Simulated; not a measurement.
# O6Ge2Cu2, PBE +U: a self-consistent calculation at fixed positions

Program: an electronic-structure code (development build), plane waves with its own PAW datasets. The cell matches entry 1520897 of the Crystallography Open Database, at 1.013 times its volume per atom.

## Input

Lengths are in Å, energies in eV and positions fractional. Keys for the starting density, mixing and convergence are left out.

```yaml
crystal:
  lattice:
    - [4.80449278, 0.0, 0.0]
    - [0.0, 8.46427446, 0.0]
    - [0.0, 0.0, 2.94598165]
  atoms:
    - { symbol: O, position: [0.2836, 0.083, 0.5] }
    - { symbol: O, position: [0.7164, 0.917, 0.5] }
    - { symbol: O, position: [0.2836, 0.417, 0.5] }
    - { symbol: O, position: [0.7164, 0.583, 0.5] }
    - { symbol: Ge, position: [0.0744, 0.25, 0.5] }
    - { symbol: Ge, position: [0.9256, 0.75, 0.5] }
    - { symbol: O, position: [0.864, 0.25, 0.0] }
    - { symbol: O, position: [0.136, 0.75, 0.0] }
    - { symbol: Cu, position: [0.5, 0.0, 0.0], spin: 1.0 }
    - { symbol: Cu, position: [0.5, 0.5, 0.0], spin: -1.0 }
kpoints:
  mp_grid: { grid: [4, 2, 6], shift: [0.0, 0.0, 0.5] }
magnetization:
  spin_polarized: true
scf:
  occupations: { method: fermi_dirac }
  lower_state_search: "off"
hamiltonian:
  pseudopotentials: { kind: paw }
  xc: pbe
  hubbard:
    projectors: all-electron-ortho-atomic
    sites: [{ species: Cu, l: d, u_eff: 5.69 }]
basis:
  ecutwfc: 420
```

## Result

- Free energy: -25239.7196 eV per cell, -2523.9720 eV per atom (its zero depends on the PAW datasets)
- Energy extrapolated to zero smearing: -25239.7196 eV per cell
- Valence electrons: 102
- k-points at the start of the run: 18
- Spin: collinear
- Total spin moment of the cell: about 0.0 μB

Electrons near each atom are the smooth valence density's integral over a sphere (radii in Å: O 0.95, Ge 1.40, Cu 1.40). The spheres may overlap, only waves up to 11 Å⁻¹ are summed, and the values aren't ionic charges. The spin moments are the program's own, from other spheres that don't overlap.

| Atom | Electrons | Spin moment, μB |
|---|---|---|
| O 1 | 5.79 | 0.11 |
| O 2 | 5.79 | 0.11 |
| O 3 | 5.79 | -0.11 |
| O 4 | 5.79 | -0.11 |
| Ge 5 | 14.92 | 0.00 |
| Ge 6 | 14.92 | 0.00 |
| O 7 | 5.76 | 0.00 |
| O 8 | 5.76 | 0.00 |
| Cu 9 | 18.99 | 0.70 |
| Cu 10 | 18.99 | -0.70 |

Long-wave Fourier components of the smooth valence density, as its integral over the cell times exp(-iG·r), in electrons:

| h k l | d, Å | Re | Im |
|---|---|---|---|
| 1 0 0 | 4.804 | -10.3 | 0.00 |
| 0 2 0 | 4.232 | 10.6 | 0.00 |
| 1 1 0 | 4.178 | -12.2 | 0.00 |
| 1 -1 0 | 4.178 | 12.2 | 0.00 |
| 1 2 0 | 3.176 | -54.8 | 0.00 |
| 1 -2 0 | 3.176 | -54.8 | 0.00 |
| 0 0 1 | 2.946 | 0.98 | 0.00 |
| 1 0 1 | 2.511 | -33.3 | 0.00 |
| 1 0 -1 | 2.511 | -33.3 | 0.00 |
| 1 3 0 | 2.433 | -13.0 | 0.00 |
| 1 -3 0 | 2.433 | 13.0 | 0.00 |
| 0 2 1 | 2.418 | 27.5 | 0.00 |
| 0 2 -1 | 2.418 | 27.5 | 0.00 |
| 1 1 1 | 2.408 | 20.8 | 0.00 |

This state isn't known to be the ground state.
